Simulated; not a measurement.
# N2Au2O2C2, a composed functional: a self-consistent calculation at fixed positions

Program: an electronic-structure code (development build), plane waves with its own PAW datasets. The cell is a known structure type with other elements put in, at an estimated volume. It was generated, and needn't be a real material.

## Input

Lengths are in Å, energies in eV and positions fractional. Keys for the starting density, mixing and convergence are left out.

```yaml
crystal:
  lattice:
    - [5.366807, 0.0, 0.0]
    - [0.0, 6.248364, 0.0]
    - [0.0, 0.0, 3.349719]
  atoms:
    - { symbol: "N", position: [0.7865, 0.25, 0.2211] }
    - { symbol: "N", position: [0.2135, 0.75, 0.7789] }
    - { symbol: Au, position: [0.0, 0.0, 0.0] }
    - { symbol: Au, position: [0.0, 0.5, 0.0] }
    - { symbol: O, position: [0.3772, 0.25, 0.4415] }
    - { symbol: O, position: [0.6228, 0.75, 0.5585] }
    - { symbol: C, position: [0.5792, 0.25, 0.3259] }
    - { symbol: C, position: [0.4208, 0.75, 0.6741] }
kpoints:
  mp_grid: { grid: [2, 2, 4], shift: [0, 0, 0] }
magnetization:
  spin_polarized: false
scf:
  occupations: { method: fermi_dirac, width: 0.1422 }
hamiltonian:
  pseudopotentials: { kind: paw }
  xc:
    exchange: pbe
    correlation: pbe
    exx: { coeff: 0.379, omega: 0.213 }
basis:
  ecutwfc: 420
```

## Result

The hybrid ran on the mesh above. Its free energy and density were then corrected to a 4×3×5 mesh, by adding the change that a PBE run showed between the two meshes.

- Free energy: -28706.6220 eV per cell, -3588.3277 eV per atom (its zero depends on the PAW datasets)
- Valence electrons: 68
- k-points at the start of the run: 12
- Spin: not polarised

Electrons near each atom are the smooth valence density's integral over a sphere (radii in Å: N 1.02, Au 1.40, O 0.95, C 1.06). The spheres may overlap, only waves up to 11 Å⁻¹ are summed, and the values aren't ionic charges.

| Atom | Electrons |
|---|---|
| N 1 | 5.58 |
| N 2 | 5.58 |
| Au 3 | 17.90 |
| Au 4 | 17.90 |
| O 5 | 6.09 |
| O 6 | 6.09 |
| C 7 | 5.90 |
| C 8 | 5.90 |

Long-wave Fourier components of the smooth valence density, as its integral over the cell times exp(-iG·r), in electrons:

| h k l | d, Å | Re | Im |
|---|---|---|---|
| 1 0 0 | 5.367 | 21.0 | 0.00 |
| 1 1 0 | 4.071 | 3.33 | 0.00 |
| 1 -1 0 | 4.071 | -3.33 | 0.00 |
| 0 0 1 | 3.350 | 15.9 | 0.00 |
| 0 2 0 | 3.124 | 3.83 | 0.00 |
| 0 1 1 | 2.952 | -13.3 | 0.00 |
| 0 1 -1 | 2.952 | 13.3 | 0.00 |
| 1 0 1 | 2.842 | 35.6 | 0.00 |
| 1 0 -1 | 2.842 | 24.1 | 0.00 |
| 1 2 0 | 2.700 | 29.2 | 0.00 |
| 1 -2 0 | 2.700 | 29.2 | 0.00 |
| 2 0 0 | 2.683 | 17.5 | 0.00 |
| 1 1 1 | 2.587 | 8.91 | 0.00 |
| 1 1 -1 | 2.587 | 1.86 | 0.00 |

This state isn't known to be the ground state.
